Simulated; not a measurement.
# SrGa2, PBE: a self-consistent calculation at fixed positions

Program: an electronic-structure code (development build), plane waves with its own PAW datasets. The system is an isolated atom, molecule or cluster in a periodic box.

## Input

Lengths are in Å, energies in eV and positions fractional. Keys for the starting density, mixing and convergence are left out.

```yaml
crystal:
  lattice:
    - [12.119765, 0.0, 0.0]
    - [0.0, 12.119765, 0.0]
    - [0.0, 0.0, 12.119765]
  atoms:
    - { symbol: Sr, position: [0.5, 0.5, 0.5] }
    - { symbol: Ga, position: [0.499982164, 0.705960914, 0.677648476] }
    - { symbol: Ga, position: [0.678340761, 0.397034989, 0.677648476] }
kpoints:
  mp_grid: { grid: [1, 1, 1], shift: [0.0, 0.0, 0.0] }
magnetization:
  spin_polarized: false
scf:
  occupations: { method: gaussian, width: 0.0779 }
  lower_state_search: "off"
hamiltonian:
  pseudopotentials: { kind: paw }
  xc: pbe
basis:
  ecutwfc: 420
```

## Result

- Free energy: -11105.0749 eV per cell, -3701.6916 eV per atom (its zero depends on the PAW datasets)
- Energy extrapolated to zero smearing: -11105.0466 eV per cell
- Valence electrons: 36
- k-points at the start of the run: 1
- Spin: not polarised

Electrons near each atom are the smooth valence density's integral over a sphere (radii in Å: Sr 1.40, Ga 1.40). The spheres may overlap, only waves up to 11 Å⁻¹ are summed, and the values aren't ionic charges.

| Atom | Electrons |
|---|---|
| Sr 1 | 7.94 |
| Ga 2 | 11.54 |
| Ga 3 | 11.54 |

Long-wave Fourier components of the smooth valence density, as its integral over the cell times exp(-iG·r), in electrons:

| h k l | d, Å | Re | Im |
|---|---|---|---|
| 0 0 1 | 12.120 | -20.4 | 22.9 |
| 0 1 0 | 12.120 | -22.7 | 4.59 |
| 1 0 0 | 12.120 | -27.4 | 11.5 |
| 0 1 1 | 8.570 | 10.4 | -13.9 |
| 0 1 -1 | 8.570 | 18.4 | 9.99 |
| 1 0 1 | 8.570 | 6.43 | -20.8 |
| 1 0 -1 | 8.570 | 26.4 | 11.1 |
| 1 1 0 | 8.570 | 23.0 | -17.5 |
| 1 -1 0 | 8.570 | 9.54 | -0.28 |
| 1 1 1 | 6.997 | 0.95 | 20.1 |
| 1 1 -1 | 6.997 | -29.7 | -5.09 |
| 1 -1 1 | 6.997 | -8.18 | 1.12 |
| 1 -1 -1 | 6.997 | -8.68 | -0.88 |
| 0 0 2 | 6.060 | -6.52 | -18.5 |

This state isn't known to be the ground state.
